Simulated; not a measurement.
# La4Ge4Pd4, r2SCAN: a self-consistent calculation at fixed positions

Program: an electronic-structure code (development build), plane waves with its own PAW datasets. The cell is a known structure type with other elements put in, then strained and with its atoms displaced. It was generated, and needn't be a real material.

## Input

Lengths are in Å, energies in eV and positions fractional. Keys for the starting density, mixing and convergence are left out.

```yaml
crystal:
  lattice:
    - [6.22184, 0.01073, 0.240554]
    - [0.01073, 6.417375, -0.05671]
    - [0.240554, -0.05671, 6.684181]
  atoms:
    - { symbol: La, position: [0.121285, 0.114538, 0.122019] }
    - { symbol: La, position: [0.362219, 0.863093, 0.630323] }
    - { symbol: La, position: [0.65381, 0.362424, 0.882416] }
    - { symbol: La, position: [0.879136, 0.643589, 0.367484] }
    - { symbol: Ge, position: [0.857202, 0.875425, 0.823746] }
    - { symbol: Ge, position: [0.657314, 0.15641, 0.373914] }
    - { symbol: Ge, position: [0.342369, 0.663377, 0.185482] }
    - { symbol: Ge, position: [0.133288, 0.345203, 0.66107] }
    - { symbol: Pd, position: [0.42035, 0.457516, 0.404637] }
    - { symbol: Pd, position: [0.061277, 0.591367, 0.915402] }
    - { symbol: Pd, position: [0.932706, 0.077331, 0.607966] }
    - { symbol: Pd, position: [0.609284, 0.920744, 0.05821] }
kpoints:
  mp_grid: { grid: [3, 3, 3], shift: [0.0, 0.5, 0.0] }
magnetization:
  spin_polarized: false
scf:
  occupations: { method: fermi_dirac }
  lower_state_search: "off"
hamiltonian:
  pseudopotentials: { kind: paw }
  xc: r2scan
basis:
  ecutwfc: 500
```

## Result

- Free energy: -70220.1964 eV per cell, -5851.6830 eV per atom (its zero depends on the PAW datasets)
- Energy extrapolated to zero smearing: -70220.0790 eV per cell
- Valence electrons: 172
- k-points at the start of the run: 14
- Spin: not polarised

Electrons near each atom are the smooth valence density's integral over a sphere (radii in Å: La 1.40, Ge 1.40, Pd 1.40). The spheres may overlap, only waves up to 11 Å⁻¹ are summed, and the values aren't ionic charges.

| Atom | Electrons |
|---|---|
| La 1 | 8.18 |
| La 2 | 8.22 |
| La 3 | 8.20 |
| La 4 | 8.20 |
| Ge 5 | 14.38 |
| Ge 6 | 13.15 |
| Ge 7 | 13.61 |
| Ge 8 | 13.50 |
| Pd 9 | 17.81 |
| Pd 10 | 17.60 |
| Pd 11 | 18.15 |
| Pd 12 | 17.70 |

Long-wave Fourier components of the smooth valence density, as its integral over the cell times exp(-iG·r), in electrons:

| h k l | d, Å | Re | Im |
|---|---|---|---|
| 0 0 1 | 6.669 | -0.97 | 4.61 |
| 0 1 0 | 6.417 | 2.82 | 4.56 |
| 1 0 0 | 6.209 | 7.46 | 4.01 |
| 1 0 1 | 4.724 | -1.42 | 42.3 |
| 0 1 -1 | 4.665 | -0.76 | 19.8 |
| 0 1 1 | 4.584 | 7.79 | 35.7 |
| 1 1 0 | 4.472 | 7.43 | 31.5 |
| 1 -1 0 | 4.452 | -0.23 | 35.7 |
| 1 0 -1 | 4.384 | 7.04 | -33.3 |
| 1 -1 1 | 3.821 | -19.0 | 4.71 |
| 1 1 1 | 3.788 | -23.3 | -9.49 |
| 1 1 -1 | 3.645 | -24.1 | 13.7 |
| 1 -1 -1 | 3.596 | -17.0 | -10.8 |
| 0 0 2 | 3.335 | 4.78 | 3.87 |

This state isn't known to be the ground state.
